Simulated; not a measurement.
# Rh3LaHg2, r2SCAN: a self-consistent calculation at fixed positions

Program: an electronic-structure code (development build), plane waves with its own PAW datasets. The cell is a known structure type with other elements put in, at an estimated volume. It was generated, and needn't be a real material.

## Input

Lengths are in Å, energies in eV and positions fractional. Keys for the starting density, mixing and convergence are left out.

```yaml
crystal:
  lattice:
    - [5.833346, 0.0, 0.0]
    - [-2.916673, 5.051829, 0.0]
    - [0.0, 0.0, 4.077518]
  atoms:
    - { symbol: Rh, position: [0.5, 0.0, 0.5] }
    - { symbol: Rh, position: [0.5, 0.5, 0.5] }
    - { symbol: Rh, position: [0.0, 0.5, 0.5] }
    - { symbol: La, position: [0.0, 0.0, 0.0] }
    - { symbol: Hg, position: [0.3333, 0.6667, 0.0] }
    - { symbol: Hg, position: [0.6666, 0.3333, 0.0] }
kpoints:
  mp_grid: { grid: [4, 4, 5], shift: [0.0, 0.0, 0.0] }
magnetization:
  spin_polarized: false
scf:
  occupations: { method: tetrahedron }
  lower_state_search: "off"
hamiltonian:
  pseudopotentials: { kind: paw }
  xc: r2scan
basis:
  ecutwfc: 500
```

## Result

- Free energy: -53167.4063 eV per cell, -8861.2344 eV per atom (its zero depends on the PAW datasets)
- Valence electrons: 102
- k-points at the start of the run: 21
- Spin: not polarised

Electrons near each atom are the smooth valence density's integral over a sphere (radii in Å: Rh 1.40, La 1.40, Hg 1.40). The spheres may overlap, only waves up to 11 Å⁻¹ are summed, and the values aren't ionic charges.

| Atom | Electrons |
|---|---|
| Rh 1 | 16.29 |
| Rh 2 | 16.29 |
| Rh 3 | 16.29 |
| La 4 | 8.06 |
| Hg 5 | 18.96 |
| Hg 6 | 18.96 |

Long-wave Fourier components of the smooth valence density, as its integral over the cell times exp(-iG·r), in electrons:

| h k l | d, Å | Re | Im |
|---|---|---|---|
| 0 1 0 | 5.052 | -23.8 | 0.00 |
| 1 0 0 | 5.052 | -23.8 | -0.01 |
| 1 -1 0 | 5.052 | -23.8 | -0.01 |
| 0 0 1 | 4.077 | -2.99 | 0.00 |
| 0 1 1 | 3.173 | 2.46 | 0.00 |
| 0 1 -1 | 3.173 | 2.46 | 0.00 |
| 1 0 1 | 3.173 | 2.45 | 0.00 |
| 1 0 -1 | 3.173 | 2.45 | 0.00 |
| 1 -1 1 | 3.173 | 2.45 | 0.00 |
| 1 -1 -1 | 3.173 | 2.45 | 0.00 |
| 1 1 0 | 2.917 | 17.5 | 0.01 |
| 1 -2 0 | 2.917 | 17.5 | 0.01 |
| 2 -1 0 | 2.917 | 17.5 | 0.02 |
| 0 2 0 | 2.526 | 19.4 | 0.00 |

This state isn't known to be the ground state.
